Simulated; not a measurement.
# Ga14Cs2, r2SCAN: a self-consistent calculation at fixed positions

Program: an electronic-structure code (development build), plane waves with its own PAW datasets. The cell matches entry 1525536 of the Crystallography Open Database, at 0.991 times its volume per atom.

## Input

Lengths are in Å, energies in eV and positions fractional. Keys for the starting density, mixing and convergence are left out.

```yaml
crystal:
  lattice:
    - [6.600324, 0.0, 0.0]
    - [-3.300162, 5.71605, 0.0]
    - [-3.300162, 1.90535, 9.652894]
  atoms:
    - { symbol: Ga, position: [0.4602, 0.5398, 0.3806] }
    - { symbol: Ga, position: [0.5398, 0.4602, 0.6194] }
    - { symbol: Ga, position: [0.2174, 0.7826, 0.2322] }
    - { symbol: Ga, position: [0.2174, 0.2026, 0.2322] }
    - { symbol: Ga, position: [0.7974, 0.7826, 0.2322] }
    - { symbol: Ga, position: [0.7826, 0.2174, 0.7678] }
    - { symbol: Ga, position: [0.2026, 0.2174, 0.7678] }
    - { symbol: Ga, position: [0.7826, 0.7974, 0.7678] }
    - { symbol: Ga, position: [0.8118, 0.1882, 0.0504] }
    - { symbol: Ga, position: [0.8118, 0.5732, 0.0504] }
    - { symbol: Ga, position: [0.4268, 0.1882, 0.0504] }
    - { symbol: Ga, position: [0.1882, 0.8118, 0.9496] }
    - { symbol: Ga, position: [0.5732, 0.8118, 0.9496] }
    - { symbol: Ga, position: [0.1882, 0.4268, 0.9496] }
    - { symbol: Cs, position: [0.8047, 0.1953, 0.4141] }
    - { symbol: Cs, position: [0.1953, 0.8047, 0.5859] }
kpoints:
  mp_grid: { grid: [3, 3, 2], shift: [0.0, 0.0, 0.5] }
magnetization:
  spin_polarized: false
scf:
  occupations: { method: fermi_dirac }
  lower_state_search: "off"
hamiltonian:
  pseudopotentials: { kind: paw }
  xc: r2scan
basis:
  ecutwfc: 500
```

## Result

- Free energy: -64437.8372 eV per cell, -4027.3648 eV per atom (its zero depends on the PAW datasets)
- Energy extrapolated to zero smearing: -64437.8072 eV per cell
- Valence electrons: 200
- k-points at the start of the run: 6
- Spin: not polarised

Electrons near each atom are the smooth valence density's integral over a sphere (radii in Å: Ga 1.40, Cs 1.40). The spheres may overlap, only waves up to 11 Å⁻¹ are summed, and the values aren't ionic charges.

| Atom | Electrons |
|---|---|
| Ga 1 | 12.10 |
| Ga 2 | 12.10 |
| Ga 3 | 11.99 |
| Ga 4 | 11.99 |
| Ga 5 | 11.99 |
| Ga 6 | 11.99 |
| Ga 7 | 11.99 |
| Ga 8 | 11.99 |
| Ga 9 | 12.24 |
| Ga 10 | 12.24 |
| Ga 11 | 12.24 |
| Ga 12 | 12.24 |
| Ga 13 | 12.24 |
| Ga 14 | 12.24 |
| Cs 15 | 6.75 |
| Cs 16 | 6.75 |

Long-wave Fourier components of the smooth valence density, as its integral over the cell times exp(-iG·r), in electrons:

| h k l | d, Å | Re | Im |
|---|---|---|---|
| 0 0 1 | 9.653 | 47.5 | 0.00 |
| 0 1 0 | 5.608 | -5.23 | 0.00 |
| 1 0 0 | 5.608 | -5.23 | 0.00 |
| 1 -1 -1 | 5.608 | -5.23 | 0.00 |
| 0 1 1 | 5.317 | 22.1 | 0.00 |
| 1 0 -1 | 5.317 | 22.1 | 0.00 |
| 1 -1 0 | 5.317 | 22.1 | 0.00 |
| 0 0 2 | 4.826 | -4.60 | 0.00 |
| 0 1 -1 | 4.486 | 0.51 | 0.00 |
| 1 0 1 | 4.486 | 0.51 | 0.00 |
| 1 -1 -2 | 4.486 | 0.53 | 0.00 |
| 0 1 2 | 4.068 | -26.7 | 0.00 |
| 1 0 -2 | 4.068 | -26.7 | 0.00 |
| 1 -1 1 | 4.068 | -26.7 | 0.00 |

This state isn't known to be the ground state.
